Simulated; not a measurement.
# F6I2Sn4, a composed functional: a self-consistent calculation at fixed positions

Program: an electronic-structure code (development build), plane waves with its own PAW datasets. The cell is strained, with displaced atoms. It was generated, and needn't be a real material.

## Input

Lengths are in Å, energies in eV and positions fractional. Keys for the starting density, mixing and convergence are left out.

```yaml
crystal:
  lattice:
    - [-0.032352, 4.423881, -0.004872]
    - [6.881305, -2.261908, 0.026753]
    - [-0.033643, 0.010411, -9.404213]
  atoms:
    - { symbol: F, position: [0.183323, 0.404833, 0.465715] }
    - { symbol: F, position: [0.807318, 0.586419, 0.973033] }
    - { symbol: F, position: [0.206151, 0.410243, 0.046061] }
    - { symbol: F, position: [0.799377, 0.581945, 0.525955] }
    - { symbol: I, position: [0.024462, 0.030273, 0.757318] }
    - { symbol: I, position: [0.021278, 0.976885, 0.257743] }
    - { symbol: F, position: [0.285262, 0.585307, 0.73775] }
    - { symbol: F, position: [0.706596, 0.418841, 0.250768] }
    - { symbol: Sn, position: [0.424233, 0.708302, 0.583514] }
    - { symbol: Sn, position: [0.650878, 0.277133, 0.060062] }
    - { symbol: Sn, position: [0.344776, 0.743291, 0.942655] }
    - { symbol: Sn, position: [0.657964, 0.263632, 0.435851] }
kpoints:
  mp_grid: { grid: [4, 3, 2], shift: [0.0, 0.0, 0.5] }
magnetization:
  spin_polarized: false
scf:
  occupations: { method: fermi_dirac }
  lower_state_search: "off"
hamiltonian:
  pseudopotentials: { kind: paw }
  xc: { exchange: r2scan, correlation: pbe }
basis:
  ecutwfc: 500
```

## Result

- Free energy: -44070.1936 eV per cell, -3672.5161 eV per atom (its zero depends on the PAW datasets)
- Energy extrapolated to zero smearing: -44070.1936 eV per cell
- Valence electrons: 132
- k-points at the start of the run: 12
- Spin: not polarised

Electrons near each atom are the smooth valence density's integral over a sphere (radii in Å: F 0.96, I 1.40, Sn 1.40). The spheres may overlap, only waves up to 11 Å⁻¹ are summed, and the values aren't ionic charges.

| Atom | Electrons |
|---|---|
| F 1 | 6.73 |
| F 2 | 6.73 |
| F 3 | 6.72 |
| F 4 | 6.74 |
| I 5 | 15.09 |
| I 6 | 15.09 |
| F 7 | 6.94 |
| F 8 | 6.80 |
| Sn 9 | 12.75 |
| Sn 10 | 12.01 |
| Sn 11 | 11.86 |
| Sn 12 | 12.01 |

Long-wave Fourier components of the smooth valence density, as the integral over the cell of the density times exp(-iG·r), in electrons:

| h k l | d, Å | Re | Im |
|---|---|---|---|
| 0 0 1 | 9.404 | 0.21 | -0.06 |
| 0 1 0 | 6.864 | -11.0 | -1.34 |
| 0 1 -1 | 5.563 | 24.3 | 0.55 |
| 0 1 1 | 5.526 | -20.9 | 1.32 |
| 0 0 2 | 4.702 | 12.4 | -0.93 |
| 1 -1 0 | 4.228 | 1.70 | -0.82 |
| 1 0 0 | 4.193 | 4.51 | -0.02 |
| 0 1 -2 | 3.892 | -37.8 | -7.40 |
| 0 1 2 | 3.866 | -33.2 | 4.78 |
| 1 -1 1 | 3.863 | -26.0 | -2.91 |
| 1 -1 -1 | 3.850 | 17.9 | -5.52 |
| 1 0 -1 | 3.829 | -16.5 | -1.44 |
| 1 0 1 | 3.829 | 19.6 | -5.66 |
| 0 2 0 | 3.432 | 3.64 | -1.28 |

This state isn't known to be the ground state.
